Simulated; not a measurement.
# W2Mn4O8, PBE +U: a self-consistent calculation at fixed positions

Program: an electronic-structure code (development build), plane waves with its own PAW datasets. The cell is a known structure type with other elements put in, then strained and with its atoms displaced. It was generated, and needn't be a real material.

## Input

Lengths are in Å, energies in eV and positions fractional. Keys for the starting density, mixing and convergence are left out.

```yaml
crystal:
  lattice:
    - [-0.023423, 4.26155, 4.301224]
    - [4.328919, 0.044211, 4.23359]
    - [4.395137, 4.260135, -0.022007]
  atoms:
    - { symbol: W, position: [0.130956, 0.117805, 0.131393] }
    - { symbol: W, position: [0.879252, 0.883164, 0.866426] }
    - { symbol: Mn, position: [0.501164, 0.501848, 0.499957] }
    - { symbol: Mn, position: [0.006493, 0.488458, 0.510364] }
    - { symbol: Mn, position: [0.496639, 0.495936, 0.996388] }
    - { symbol: Mn, position: [0.488584, 0.989415, 0.511479] }
    - { symbol: O, position: [0.255668, 0.280718, 0.247748] }
    - { symbol: O, position: [0.275573, 0.752567, 0.743057] }
    - { symbol: O, position: [0.248854, 0.269287, 0.730876] }
    - { symbol: O, position: [0.744271, 0.273743, 0.745771] }
    - { symbol: O, position: [0.710299, 0.280221, 0.247444] }
    - { symbol: O, position: [0.730319, 0.760635, 0.732563] }
    - { symbol: O, position: [0.264437, 0.721064, 0.255581] }
    - { symbol: O, position: [0.727944, 0.732096, 0.280638] }
kpoints:
  mp_grid: { grid: [4, 4, 4], shift: [0.0, 0.0, 0.5] }
magnetization:
  spin_polarized: true
scf:
  occupations: { method: gaussian, width: 0.2292 }
hamiltonian:
  pseudopotentials: { kind: paw }
  xc: pbe
  hubbard:
    projectors: all-electron-ortho-atomic
    sites: [{ species: Mn, l: d, u: 6.41, j: 0.48 }]
basis:
  ecutwfc: 420
```

## Result

- Free energy: -40895.3005 eV per cell, -2921.0929 eV per atom (its zero depends on the PAW datasets)
- Energy extrapolated to zero smearing: -40895.2566 eV per cell
- Valence electrons: 136
- k-points at the start of the run: 32
- Spin: collinear
- Total spin moment of the cell: about 16.0 μB

Electrons near each atom are the smooth valence density's integral over a sphere (radii in Å: W 1.40, Mn 1.40, O 0.95). The spheres may overlap, only waves up to 11 Å⁻¹ are summed, and the values aren't ionic charges. The spin moments are the program's own, from other spheres that don't overlap.

| Atom | Electrons | Spin moment, μB |
|---|---|---|
| W 1 | 12.62 | -0.65 |
| W 2 | 12.71 | -0.61 |
| Mn 3 | 14.73 | 3.94 |
| Mn 4 | 14.63 | 3.96 |
| Mn 5 | 14.85 | 3.93 |
| Mn 6 | 14.72 | 3.91 |
| O 7 | 5.80 | -0.01 |
| O 8 | 5.83 | 0.00 |
| O 9 | 5.79 | -0.01 |
| O 10 | 5.83 | -0.01 |
| O 11 | 5.74 | -0.01 |
| O 12 | 5.77 | -0.01 |
| O 13 | 5.79 | 0.00 |
| O 14 | 5.75 | -0.01 |

Long-wave Fourier components of the smooth valence density, as its integral over the cell times exp(-iG·r), in electrons:

| h k l | d, Å | Re | Im |
|---|---|---|---|
| 1 0 0 | 4.996 | -15.1 | -2.18 |
| 0 0 1 | 4.992 | -13.9 | 2.09 |
| 1 1 1 | 4.961 | 14.1 | 1.82 |
| 0 1 0 | 4.892 | -14.5 | -0.15 |
| 0 1 1 | 4.373 | 0.03 | 0.62 |
| 1 1 0 | 4.277 | 1.13 | -2.29 |
| 1 0 1 | 4.238 | -0.97 | 1.05 |
| 1 0 -1 | 3.090 | 15.1 | -0.88 |
| 1 1 2 | 3.059 | -14.9 | 2.65 |
| 1 -1 0 | 3.028 | 15.2 | 2.08 |
| 2 1 1 | 3.027 | -15.1 | -2.78 |
| 1 2 1 | 3.026 | -15.1 | -0.28 |
| 0 1 -1 | 2.994 | 14.6 | -3.68 |
| 0 1 2 | 2.644 | -27.0 | -0.80 |

This state isn't known to be the ground state.
